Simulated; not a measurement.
# Cu4Ca6Zn4P8Mg, PBE: a self-consistent calculation at fixed positions

Program: an electronic-structure code (development build), plane waves with its own PAW datasets. The cell is a crystal's, with a point defect. It was generated, and needn't be a real material.

## Input

Lengths are in Å, energies in eV and positions fractional. Keys for the starting density, mixing and convergence are left out.

```yaml
crystal:
  lattice:
    - [6.257033, 3.544696, 0.032614]
    - [-2.111275, 3.589032, -0.018213]
    - [4.276155, -0.045185, 14.980812]
  atoms:
    - { symbol: Cu, position: [0.090958, 0.55607, 0.134305] }
    - { symbol: Cu, position: [0.601099, 0.088711, 0.13439] }
    - { symbol: Cu, position: [0.401626, 0.933222, 0.863454] }
    - { symbol: Cu, position: [0.893679, 0.419818, 0.85937] }
    - { symbol: Ca, position: [0.99136, 0.014791, 0.00137] }
    - { symbol: Ca, position: [0.499982, 0.477046, 0.001458] }
    - { symbol: Zn, position: [0.381678, 0.288041, 0.56193] }
    - { symbol: Zn, position: [0.893841, 0.803173, 0.562179] }
    - { symbol: Zn, position: [0.11, 0.229311, 0.445974] }
    - { symbol: Zn, position: [0.610188, 0.725142, 0.440135] }
    - { symbol: P, position: [0.231602, 0.440217, 0.868022] }
    - { symbol: P, position: [0.726528, 0.936247, 0.86165] }
    - { symbol: P, position: [0.266216, 0.052354, 0.132719] }
    - { symbol: P, position: [0.770137, 0.581459, 0.136141] }
    - { symbol: Ca, position: [0.360359, 0.595595, 0.270834] }
    - { symbol: Ca, position: [0.878746, 0.13468, 0.261715] }
    - { symbol: Ca, position: [0.146297, 0.852887, 0.728972] }
    - { symbol: Ca, position: [0.628633, 0.378289, 0.735213] }
    - { symbol: P, position: [0.480905, 0.19856, 0.387131] }
    - { symbol: P, position: [0.974783, 0.713625, 0.386849] }
    - { symbol: P, position: [0.036691, 0.312388, 0.612839] }
    - { symbol: P, position: [0.526318, 0.821206, 0.613214] }
    - { symbol: Mg, position: [0.310676, 0.661016, 0.485262] }
kpoints:
  mp_grid: { grid: [3, 5, 2], shift: [0.0, 0.5, 0.0] }
magnetization:
  spin_polarized: false
scf:
  occupations: { method: fermi_dirac }
  lower_state_search: "off"
hamiltonian:
  pseudopotentials: { kind: paw }
  xc: pbe
basis:
  ecutwfc: 420
```

## Result

- Free energy: -58660.5913 eV per cell, -2550.4605 eV per atom (its zero depends on the PAW datasets)
- Energy extrapolated to zero smearing: -58660.5166 eV per cell
- Valence electrons: 234
- k-points at the start of the run: 16
- Spin: not polarised

Electrons near each atom are the smooth valence density's integral over a sphere (radii in Å: Cu 1.40, Ca 1.40, Zn 1.40, P 1.39, Mg 1.40). The spheres may overlap, only waves up to 11 Å⁻¹ are summed, and the values aren't ionic charges.

| Atom | Electrons |
|---|---|
| Cu 1 | 18.68 |
| Cu 2 | 18.62 |
| Cu 3 | 18.67 |
| Cu 4 | 18.60 |
| Ca 5 | 8.43 |
| Ca 6 | 8.43 |
| Zn 7 | 11.53 |
| Zn 8 | 11.26 |
| Zn 9 | 11.39 |
| Zn 10 | 11.50 |
| P 11 | 4.52 |
| P 12 | 4.58 |
| P 13 | 4.53 |
| P 14 | 4.58 |
| Ca 15 | 8.45 |
| Ca 16 | 8.45 |
| Ca 17 | 8.48 |
| Ca 18 | 8.46 |
| P 19 | 4.64 |
| P 20 | 4.52 |
| P 21 | 4.59 |
| P 22 | 4.57 |
| Mg 23 | 9.67 |

Long-wave Fourier components of the smooth valence density, as its integral over the cell times exp(-iG·r), in electrons:

| h k l | d, Å | Re | Im |
|---|---|---|---|
| 0 0 1 | 14.954 | 8.90 | 0.29 |
| 0 0 2 | 7.477 | 15.1 | -0.29 |
| 1 0 1 | 7.005 | 2.62 | 9.53 |
| 1 0 0 | 6.977 | -2.87 | -8.46 |
| 1 0 2 | 5.857 | -2.36 | -12.4 |
| 1 0 -1 | 5.807 | 2.82 | 12.2 |
| 0 0 3 | 4.985 | -62.8 | -4.19 |
| 1 0 3 | 4.619 | 1.22 | 6.60 |
| 1 0 -2 | 4.578 | -3.90 | -4.81 |
| 0 1 -1 | 4.128 | 5.35 | -13.2 |
| 0 1 0 | 4.119 | -5.87 | 0.70 |
| 0 1 -2 | 3.854 | 2.06 | 6.27 |
| 0 1 1 | 3.830 | 1.72 | -8.26 |
| 0 0 4 | 3.739 | -34.1 | -0.66 |

This state isn't known to be the ground state.
